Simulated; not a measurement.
# Sm2N2, a composed functional: a self-consistent calculation at fixed positions

Program: an electronic-structure code (development build), plane waves with its own PAW datasets. The cell is strained, with displaced atoms. It was generated, and needn't be a real material.

## Input

Lengths are in Å, energies in eV and positions fractional. Keys for the starting density, mixing and convergence are left out.

```yaml
crystal:
  lattice:
    - [-2.53238, 4.996939, 2.502461]
    - [2.509868, -0.020552, 2.521053]
    - [2.492508, 2.480129, -0.003192]
  atoms:
    - { symbol: Sm, position: [0.010718, 0.91945, 0.077379] }
    - { symbol: Sm, position: [0.445548, 0.515163, 0.977883] }
    - { symbol: "N", position: [0.237112, 0.712808, 0.463067] }
    - { symbol: "N", position: [0.804411, 0.31521, 0.459053] }
kpoints:
  mp_grid: { grid: [3, 6, 6], shift: [0.0, 0.0, 0.5] }
magnetization:
  spin_polarized: false
scf:
  occupations: { method: gaussian, width: 0.0202 }
  lower_state_search: "off"
hamiltonian:
  pseudopotentials: { kind: paw }
  xc: { exchange: b88, correlation: pbe }
basis:
  ecutwfc: 420
```

## Result

- Free energy: -17309.6017 eV per cell, -4327.4004 eV per atom (its zero depends on the PAW datasets)
- Energy extrapolated to zero smearing: -17309.5983 eV per cell
- Valence electrons: 42
- k-points at the start of the run: 54
- Spin: not polarised

Electrons near each atom are the smooth valence density's integral over a sphere (radii in Å: Sm 1.40, N 1.02). The spheres may overlap, only waves up to 11 Å⁻¹ are summed, and the values aren't ionic charges.

| Atom | Electrons |
|---|---|
| Sm 1 | 14.20 |
| Sm 2 | 13.88 |
| N 3 | 4.95 |
| N 4 | 4.76 |

Long-wave Fourier components of the smooth valence density, as the integral over the cell of the density times exp(-iG·r), in electrons:

| h k l | d, Å | Re | Im |
|---|---|---|---|
| 1 0 0 | 5.796 | 2.72 | -5.57 |
| 0 1 0 | 3.042 | -3.34 | 5.30 |
| 0 1 1 | 3.014 | 2.17 | 0.14 |
| 1 0 1 | 3.006 | -1.69 | -8.77 |
| 1 -1 0 | 2.912 | 7.95 | -0.73 |
| 2 0 0 | 2.898 | 8.76 | 5.81 |
| 0 0 1 | 2.885 | 9.13 | -4.39 |
| 1 1 1 | 2.881 | 10.2 | 2.57 |
| 1 1 0 | 2.518 | 18.3 | 3.64 |
| 1 -1 -1 | 2.507 | 19.4 | -0.22 |
| 2 0 1 | 2.494 | 15.8 | 1.03 |
| 2 -1 0 | 2.311 | 0.01 | -8.15 |
| 1 0 -1 | 2.300 | -1.49 | 1.74 |
| 2 1 1 | 2.291 | -1.93 | -4.51 |

This state isn't known to be the ground state. Spin polarisation was switched off, and a magnetic state may lie much lower.
